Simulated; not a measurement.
# Co2NiB4, PBE with spin-orbit coupling: a self-consistent calculation at fixed positions

Program: an electronic-structure code (development build), plane waves with its own PAW datasets. The cell is a known structure type with other elements put in, at an estimated volume. It was generated, and needn't be a real material.

## Input

Lengths are in Å, energies in eV and positions fractional. Keys for the starting density, mixing and convergence are left out.

```yaml
crystal:
  lattice:
    - [0.0, 0.0, 2.912978]
    - [2.971855, 0.0, 0.0]
    - [1.485928, 6.066291, -1.456489]
  atoms:
    - { symbol: Co, position: [0.18, 0.82, 0.36], spin: 3, spin_axis: [-0.19648, 0.97928, 0.0491] }
    - { symbol: Co, position: [0.82, 0.18, 0.64], spin: 3, spin_axis: [-0.19648, 0.97928, 0.0491] }
    - { symbol: Ni, position: [0.5, 0.0, 0.0], spin: 2, spin_axis: [-0.19648, 0.97928, 0.0491] }
    - { symbol: B, position: [0.375, 0.625, 0.75] }
    - { symbol: B, position: [0.625, 0.375, 0.25] }
    - { symbol: B, position: [0.944, 0.556, 0.888] }
    - { symbol: B, position: [0.056, 0.444, 0.112] }
kpoints:
  mp_grid: { grid: [6, 6, 3], shift: [0.0, 0.5, 0.0] }
magnetization:
  noncollinear: true
  spin_orbit: true
scf:
  occupations: { method: fermi_dirac }
hamiltonian:
  pseudopotentials: { kind: paw_fr }
  xc: pbe
basis:
  ecutwfc: 420
```

## Result

- Free energy: -16714.9513 eV per cell, -2387.8502 eV per atom (its zero depends on the PAW datasets)
- Energy extrapolated to zero smearing: -16714.8605 eV per cell
- Valence electrons: 64
- k-points at the start of the run: 54
- Spin: spinor wavefunctions
- Total spin moment of the cell: about (-0.1, 0.6, 0.0) μB

Electrons near each atom are the smooth valence density's integral over a sphere (radii in Å: Co 1.39, Ni 1.38, B 1.15). The spheres may overlap, only waves up to 11 Å⁻¹ are summed, and the values aren't ionic charges. The spin moments are the program's own, under a smooth weight round each atom that overlaps its neighbours', so an atom can show some of a neighbour's spin and they needn't add up to the total.

| Atom | Electrons | Spin moment (x, y, z), μB |
|---|---|---|
| Co 1 | 17.28 | -0.05, 0.26, 0.01 |
| Co 2 | 17.28 | -0.05, 0.26, 0.01 |
| Ni 3 | 18.77 | -0.01, 0.06, 0.00 |
| B 4 | 3.42 | -0.01, 0.02, 0.00 |
| B 5 | 3.42 | -0.01, 0.02, 0.00 |
| B 6 | 4.20 | -0.01, 0.03, 0.00 |
| B 7 | 4.20 | -0.01, 0.03, 0.00 |

Long-wave Fourier components of the smooth valence density, as its integral over the cell times exp(-iG·r), in electrons:

| h k l | d, Å | Re | Im |
|---|---|---|---|
| 0 0 1 | 6.066 | 0.48 | 0.00 |
| 0 0 2 | 3.033 | 6.60 | 0.00 |
| 0 1 1 | 2.886 | 19.4 | 0.00 |
| 0 1 0 | 2.886 | 19.4 | 0.00 |
| 1 0 0 | 2.833 | -2.01 | 0.00 |
| 1 0 -1 | 2.833 | -2.01 | 0.00 |
| 0 1 2 | 2.395 | -9.12 | 0.00 |
| 0 1 -1 | 2.395 | -9.13 | 0.00 |
| 1 0 1 | 2.364 | -30.8 | 0.00 |
| 1 0 -2 | 2.364 | -30.8 | 0.00 |
| 1 1 0 | 2.080 | 8.67 | 0.00 |
| 1 -1 -1 | 2.080 | 8.67 | 0.00 |
| 0 0 3 | 2.022 | 27.0 | 0.00 |
| 1 1 1 | 1.968 | -23.2 | 0.00 |

This state isn't known to be the ground state.
